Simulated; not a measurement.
# La3Cd3Ga, a composed functional: a self-consistent calculation at fixed positions

Program: an electronic-structure code (development build), plane waves with its own PAW datasets. The cell is a known structure type with other elements put in, at an estimated volume. It was generated, and needn't be a real material.

## Input

Lengths are in Å, energies in eV and positions fractional. Keys for the starting density, mixing and convergence are left out.

```yaml
crystal:
  lattice:
    - [5.918297, 0.0, 0.0]
    - [0.0, 5.918297, 0.0]
    - [0.0, 0.0, 5.918297]
  atoms:
    - { symbol: La, position: [0.5, 0.5, 0.0] }
    - { symbol: La, position: [0.0, 0.5, 0.5] }
    - { symbol: La, position: [0.5, 0.0, 0.5] }
    - { symbol: Cd, position: [0.5, 0.0, 0.0] }
    - { symbol: Cd, position: [0.0, 0.5, 0.0] }
    - { symbol: Cd, position: [0.0, 0.0, 0.5] }
    - { symbol: Ga, position: [0.5, 0.5, 0.5] }
kpoints:
  mp_grid: { grid: [3, 3, 3], shift: [0.5, 0.5, 0.5] }
magnetization:
  spin_polarized: false
scf:
  occupations: { method: fermi_dirac }
  lower_state_search: "off"
hamiltonian:
  pseudopotentials: { kind: paw }
  xc: { exchange: slater, correlation: pbe }
basis:
  ecutwfc: 420
```

## Result

- Free energy: -45893.8923 eV per cell, -6556.2703 eV per atom (its zero depends on the PAW datasets)
- Energy extrapolated to zero smearing: -45893.6948 eV per cell
- Valence electrons: 106
- k-points at the start of the run: 4
- Spin: not polarised

Electrons near each atom are the smooth valence density's integral over a sphere (radii in Å: La 1.40, Cd 1.40, Ga 1.40). The spheres may overlap, only waves up to 11 Å⁻¹ are summed, and the values aren't ionic charges.

| Atom | Electrons |
|---|---|
| La 1 | 8.29 |
| La 2 | 8.29 |
| La 3 | 8.29 |
| Cd 4 | 18.86 |
| Cd 5 | 18.86 |
| Cd 6 | 18.86 |
| Ga 7 | 12.17 |

Long-wave Fourier components of the smooth valence density, as its integral over the cell times exp(-iG·r), in electrons:

| h k l | d, Å | Re | Im |
|---|---|---|---|
| 0 0 1 | 5.918 | -1.98 | 0.00 |
| 0 1 0 | 5.918 | -1.98 | 0.00 |
| 1 0 0 | 5.918 | -1.98 | 0.00 |
| 0 1 1 | 4.185 | -11.5 | 0.00 |
| 0 1 -1 | 4.185 | -11.5 | 0.00 |
| 1 0 1 | 4.185 | -11.5 | 0.00 |
| 1 0 -1 | 4.185 | -11.5 | 0.00 |
| 1 1 0 | 4.185 | -11.5 | 0.00 |
| 1 -1 0 | 4.185 | -11.5 | 0.00 |
| 1 1 1 | 3.417 | -38.7 | 0.00 |
| 1 1 -1 | 3.417 | -38.7 | 0.00 |
| 1 -1 1 | 3.417 | -38.7 | 0.00 |
| 1 -1 -1 | 3.417 | -38.7 | 0.00 |
| 0 0 2 | 2.959 | 60.3 | 0.00 |

This state isn't known to be the ground state.
